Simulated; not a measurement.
# O3PrCr, HSE06: a self-consistent calculation at fixed positions

Program: an electronic-structure code (development build), plane waves with its own PAW datasets. The cell matches entry 4124863 of the Crystallography Open Database, at 0.973 times its volume per atom.

## Input

Lengths are in Å, energies in eV and positions fractional. Keys for the starting density, mixing and convergence are left out.

```yaml
crystal:
  lattice:
    - [3.854331, 0.0, 0.0]
    - [0.0, 3.854331, 0.0]
    - [0.0, 0.0, 3.854331]
  atoms:
    - { symbol: O, position: [0.5, 0.5, 0.0] }
    - { symbol: O, position: [0.0, 0.5, 0.5] }
    - { symbol: O, position: [0.5, 0.0, 0.5] }
    - { symbol: Pr, position: [0.0, 0.0, 0.0], spin: -2.0 }
    - { symbol: Cr, position: [0.5, 0.5, 0.5], spin: 3.0 }
kpoints:
  mp_grid: { grid: [5, 5, 5], shift: [0, 0, 0] }
magnetization:
  spin_polarized: true
scf:
  occupations: { method: fermi_dirac }
hamiltonian:
  pseudopotentials: { kind: paw }
  xc: hse06
basis:
  ecutwfc: 420
```

## Result

- Free energy: -12023.0210 eV per cell, -2404.6042 eV per atom (its zero depends on the PAW datasets)
- Energy extrapolated to zero smearing: -12023.0210 eV per cell
- Valence electrons: 45
- k-points at the start of the run: 10
- Spin: collinear
- Total spin moment of the cell: about 1.0 μB

Electrons near each atom are the smooth valence density's integral over a sphere (radii in Å: O 0.95, Pr 1.40, Cr 1.40). The spheres may overlap, only waves up to 11 Å⁻¹ are summed, and the values aren't ionic charges. The spin moments are the program's own, from other spheres that don't overlap.

| Atom | Electrons | Spin moment, μB |
|---|---|---|
| O 1 | 5.79 | 0.04 |
| O 2 | 5.79 | 0.04 |
| O 3 | 5.79 | 0.04 |
| Pr 4 | 10.17 | -1.95 |
| Cr 5 | 14.63 | 2.35 |

Long-wave Fourier components of the smooth valence density, as its integral over the cell times exp(-iG·r), in electrons:

| h k l | d, Å | Re | Im |
|---|---|---|---|
| 0 0 1 | 3.854 | -8.36 | 0.00 |
| 0 1 0 | 3.854 | -8.36 | 0.00 |
| 1 0 0 | 3.854 | -8.36 | 0.00 |
| 0 1 1 | 2.725 | 9.23 | 0.00 |
| 0 1 -1 | 2.725 | 9.24 | 0.00 |
| 1 0 1 | 2.725 | 9.24 | 0.00 |
| 1 0 -1 | 2.725 | 9.23 | 0.00 |
| 1 1 0 | 2.725 | 9.23 | 0.00 |
| 1 -1 0 | 2.725 | 9.24 | 0.00 |
| 1 1 1 | 2.225 | 6.38 | 0.00 |
| 1 1 -1 | 2.225 | 6.38 | 0.00 |
| 1 -1 1 | 2.225 | 6.43 | 0.00 |
| 1 -1 -1 | 2.225 | 6.38 | 0.00 |
| 0 0 2 | 1.927 | 17.1 | 0.00 |

This state isn't known to be the ground state. A hybrid can settle in a wrong state on a partly filled d or f shell, so these values are doubtful.
